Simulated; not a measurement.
# GeRbI3, PBE: a self-consistent calculation at fixed positions

Program: an electronic-structure code (development build), plane waves with its own PAW datasets. The cell matches entry 1535399 of the Crystallography Open Database, at 1.027 times its volume per atom.

## Input

Lengths are in Å, energies in eV and positions fractional. Keys for the starting density, mixing and convergence are left out.

```yaml
crystal:
  lattice:
    - [6.047275, 0.0, 0.0]
    - [0.0, 6.047275, 0.0]
    - [0.0, 0.0, 6.047275]
  atoms:
    - { symbol: Ge, position: [0.0, 0.0, 0.0] }
    - { symbol: Rb, position: [0.5, 0.5, 0.5] }
    - { symbol: I, position: [0.5, 0.0, 0.0] }
    - { symbol: I, position: [0.0, 0.5, 0.0] }
    - { symbol: I, position: [0.0, 0.0, 0.5] }
kpoints:
  mp_grid: { grid: [3, 3, 3], shift: [0.5, 0.5, 0.5] }
magnetization:
  spin_polarized: false
scf:
  occupations: { method: fermi_dirac }
  lower_state_search: "off"
hamiltonian:
  pseudopotentials: { kind: paw }
  xc: pbe
basis:
  ecutwfc: 420
```

## Result

- Free energy: -30104.7435 eV per cell, -6020.9487 eV per atom (its zero depends on the PAW datasets)
- Energy extrapolated to zero smearing: -30104.7413 eV per cell
- Valence electrons: 74
- k-points at the start of the run: 4
- Spin: not polarised

Electrons near each atom are the smooth valence density's integral over a sphere (radii in Å: Ge 1.40, Rb 1.40, I 1.40). The spheres may overlap, only waves up to 11 Å⁻¹ are summed, and the values aren't ionic charges.

| Atom | Electrons |
|---|---|
| Ge 1 | 12.36 |
| Rb 2 | 7.42 |
| I 3 | 15.08 |
| I 4 | 15.08 |
| I 5 | 15.08 |

Long-wave Fourier components of the smooth valence density, as the integral over the cell of the density times exp(-iG·r), in electrons:

| h k l | d, Å | Re | Im |
|---|---|---|---|
| 0 0 1 | 6.047 | 20.1 | 0.00 |
| 0 1 0 | 6.047 | 20.1 | 0.00 |
| 1 0 0 | 6.047 | 20.1 | 0.00 |
| 0 1 1 | 4.276 | 4.00 | 0.00 |
| 0 1 -1 | 4.276 | 4.00 | 0.00 |
| 1 0 1 | 4.276 | 4.00 | 0.00 |
| 1 0 -1 | 4.276 | 4.00 | 0.00 |
| 1 1 0 | 4.276 | 4.00 | 0.00 |
| 1 -1 0 | 4.276 | 4.00 | 0.00 |
| 1 1 1 | 3.491 | -28.8 | 0.00 |
| 1 1 -1 | 3.491 | -28.8 | 0.00 |
| 1 -1 1 | 3.491 | -28.8 | 0.00 |
| 1 -1 -1 | 3.491 | -28.8 | 0.00 |
| 0 0 2 | 3.024 | 44.3 | 0.00 |

This state isn't known to be the ground state.
